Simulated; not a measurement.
# Mg2Ca6, PBE: a self-consistent calculation at fixed positions

Program: an electronic-structure code (development build), plane waves with its own PAW datasets. The cell is a known structure type with other elements put in, then strained and with its atoms displaced. It was generated, and needn't be a real material.

## Input

Lengths are in Å, energies in eV and positions fractional. Keys for the starting density, mixing and convergence are left out.

```yaml
crystal:
  lattice:
    - [6.454442, 0.06641, -0.210105]
    - [-3.169708, 5.252828, 0.093423]
    - [-0.170042, -0.010868, 5.191803]
  atoms:
    - { symbol: Mg, position: [0.321056, 0.680594, 0.246896] }
    - { symbol: Mg, position: [0.700181, 0.345841, 0.773805] }
    - { symbol: Ca, position: [0.840322, 0.685847, 0.275016] }
    - { symbol: Ca, position: [0.154686, 0.798455, 0.730777] }
    - { symbol: Ca, position: [0.352566, 0.167844, 0.259896] }
    - { symbol: Ca, position: [0.156601, 0.335682, 0.730116] }
    - { symbol: Ca, position: [0.854314, 0.172983, 0.256769] }
    - { symbol: Ca, position: [0.647146, 0.808983, 0.744188] }
kpoints:
  mp_grid: { grid: [3, 4, 4], shift: [0.5, 0.0, 0.5] }
magnetization:
  spin_polarized: false
scf:
  occupations: { method: fermi_dirac }
  lower_state_search: "off"
hamiltonian:
  pseudopotentials: { kind: paw }
  xc: pbe
basis:
  ecutwfc: 420
```

## Result

- Free energy: -14742.7438 eV per cell, -1842.8430 eV per atom (its zero depends on the PAW datasets)
- Energy extrapolated to zero smearing: -14742.6150 eV per cell
- Valence electrons: 80
- k-points at the start of the run: 24
- Spin: not polarised

Electrons near each atom are the smooth valence density's integral over a sphere (radii in Å: Mg 1.40, Ca 1.40). The spheres may overlap, only waves up to 11 Å⁻¹ are summed, and the values aren't ionic charges.

| Atom | Electrons |
|---|---|
| Mg 1 | 9.20 |
| Mg 2 | 9.18 |
| Ca 3 | 8.75 |
| Ca 4 | 8.76 |
| Ca 5 | 8.67 |
| Ca 6 | 8.74 |
| Ca 7 | 8.73 |
| Ca 8 | 8.71 |

Long-wave Fourier components of the smooth valence density, as its integral over the cell times exp(-iG·r), in electrons:

| h k l | d, Å | Re | Im |
|---|---|---|---|
| 1 0 0 | 5.553 | 2.19 | 0.24 |
| 1 -1 0 | 5.451 | -3.82 | 0.90 |
| 0 1 0 | 5.285 | -2.92 | 2.28 |
| 0 0 1 | 5.184 | -2.86 | -0.09 |
| 1 0 -1 | 3.904 | 1.55 | 0.59 |
| 1 -1 -1 | 3.861 | -1.73 | 0.91 |
| 0 1 -1 | 3.707 | -1.72 | 2.37 |
| 0 1 1 | 3.695 | 0.60 | -5.24 |
| 1 0 1 | 3.684 | -5.08 | 2.15 |
| 1 -1 1 | 3.660 | -0.98 | -1.19 |
| 2 -1 0 | 3.221 | 2.53 | 2.81 |
| 1 1 0 | 3.119 | 2.74 | -1.64 |
| 1 -2 0 | 3.064 | 3.21 | 0.49 |
| 2 -1 -1 | 2.820 | -4.91 | -0.09 |

This state isn't known to be the ground state.
